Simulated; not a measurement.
# S, PBE: a self-consistent calculation at fixed positions

Program: an electronic-structure code (development build), plane waves with its own PAW datasets. The system is an isolated atom, molecule or cluster in a periodic box.

## Input

Lengths are in Å, energies in eV and positions fractional. Keys for the starting density, mixing and convergence are left out.

```yaml
crystal:
  lattice:
    - [7.238322, 0.0, 0.0]
    - [0.0, 5.34606, 0.0]
    - [0.0, 0.0, 7.132909]
  atoms:
    - { symbol: S, position: [0.256394, 0.688378, 0.866757] }
kpoints:
  mp_grid: { grid: [1, 1, 1], shift: [0.0, 0.0, 0.0] }
magnetization:
  spin_polarized: false
scf:
  occupations: { method: fermi_dirac }
  lower_state_search: "off"
hamiltonian:
  pseudopotentials: { kind: paw }
  xc: pbe
basis:
  ecutwfc: 420
```

## Result

- Free energy: -898.2658 eV per cell, -898.2658 eV per atom (its zero depends on the PAW datasets)
- Energy extrapolated to zero smearing: -898.0754 eV per cell
- Valence electrons: 6
- k-points at the start of the run: 1
- Spin: not polarised

Electrons near each atom are the smooth valence density's integral over a sphere (radii in Å: S 1.32). The spheres may overlap, only waves up to 11 Å⁻¹ are summed, and the values aren't ionic charges.

| Atom | Electrons |
|---|---|
| S 1 | 4.70 |

Long-wave Fourier components of the smooth valence density, as its integral over the cell times exp(-iG·r), in electrons:

| h k l | d, Å | Re | Im |
|---|---|---|---|
| 1 0 0 | 7.238 | -0.21 | -5.11 |
| 0 0 1 | 7.133 | 3.41 | 3.78 |
| 0 1 0 | 5.346 | -1.71 | 4.20 |
| 1 0 1 | 5.081 | 3.12 | -3.05 |
| 1 0 -1 | 5.081 | -3.35 | -2.79 |
| 1 1 0 | 4.300 | 3.66 | 1.32 |
| 1 -1 0 | 4.300 | -3.55 | 1.61 |
| 0 1 1 | 4.278 | -3.65 | 1.32 |
| 0 1 -1 | 4.278 | 1.69 | 3.49 |
| 1 1 1 | 3.683 | 1.26 | 3.09 |
| 1 1 -1 | 3.683 | 2.94 | -1.57 |
| 1 -1 1 | 3.683 | -3.06 | -1.33 |
| 1 -1 -1 | 3.683 | -1.01 | 3.18 |
| 2 0 0 | 3.619 | -3.22 | 0.26 |

This state isn't known to be the ground state.
